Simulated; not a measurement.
# TmCl2, PBE +U with spin-orbit coupling: a self-consistent calculation at fixed positions

Program: an electronic-structure code (development build), plane waves with its own PAW datasets. The cell is a known structure type with other elements put in, at an estimated volume. It was generated, and needn't be a real material.

## Input

Lengths are in Å, energies in eV and positions fractional. Keys for the starting density, mixing and convergence are left out.

```yaml
crystal:
  lattice:
    - [0.0, 3.31455281, 3.31455281]
    - [3.31455281, 0.0, 3.31455281]
    - [3.31455281, 3.31455281, 0.0]
  atoms:
    - { symbol: Tm, position: [0.0, 0.0, 0.0] }
    - { symbol: Cl, position: [0.25, 0.25, 0.25] }
    - { symbol: Cl, position: [0.75, 0.75, 0.75] }
kpoints:
  mp_grid: { grid: [5, 5, 5], shift: [0.0, 0.0, 0.0] }
magnetization:
  noncollinear: true
  spin_orbit: true
scf:
  occupations: { method: gaussian, width: 0.0725 }
hamiltonian:
  pseudopotentials: { kind: paw_fr }
  xc: pbe
  hubbard:
    projectors: all-electron-ortho-atomic
    sites: [{ species: Tm, l: f, u_eff: 7.18 }]
basis:
  ecutwfc: 420
```

## Result

- Free energy: -15090.0679 eV per cell, -5030.0226 eV per atom (its zero depends on the PAW datasets)
- Energy extrapolated to zero smearing: -15090.0471 eV per cell
- Valence electrons: 37
- k-points at the start of the run: 63 (the crystal's symmetry wasn't imposed)
- Spin: spinor wavefunctions, with every site's spin moment under 0.01 μB

Electrons near each atom are the smooth valence density's integral over a sphere (radii in Å: Tm 1.40, Cl 1.28). The spheres may overlap, only waves up to 11 Å⁻¹ are summed, and the values aren't ionic charges.

| Atom | Electrons |
|---|---|
| Tm 1 | 20.87 |
| Cl 2 | 6.29 |
| Cl 3 | 6.29 |

Eigenvalues of the Hubbard occupation matrices (spin and orbital together):

- Tm 1 4f: 0.48 0.48 1.00 1.00 1.00 1.00 1.00 1.00 1.00 1.00 1.00 1.00 1.00 1.00

Long-wave Fourier components of the smooth valence density, as the integral over the cell of the density times exp(-iG·r), in electrons:

| h k l | d, Å | Re | Im |
|---|---|---|---|
| 0 1 0 | 3.827 | 17.8 | 0.00 |
| 1 0 0 | 3.827 | 17.8 | 0.00 |
| 1 1 1 | 3.827 | 17.8 | 0.00 |
| 0 0 1 | 3.827 | 17.8 | 0.00 |
| 0 1 1 | 3.315 | 8.67 | 0.00 |
| 1 0 1 | 3.315 | 8.67 | 0.00 |
| 1 1 0 | 3.315 | 8.67 | 0.00 |
| 1 2 1 | 2.344 | 18.0 | 0.00 |
| 2 1 1 | 2.344 | 18.0 | 0.00 |
| 0 1 -1 | 2.344 | 18.0 | 0.00 |
| 1 0 -1 | 2.344 | 18.0 | 0.00 |
| 1 1 2 | 2.344 | 18.0 | 0.00 |
| 1 -1 0 | 2.344 | 18.0 | 0.00 |
| 0 1 2 | 1.999 | 11.8 | 0.00 |

A later search on this cell and these settings reached a lower state, so the state above isn't the ground state. An open f shell has many self-consistent states, and a run often ends in a higher one.
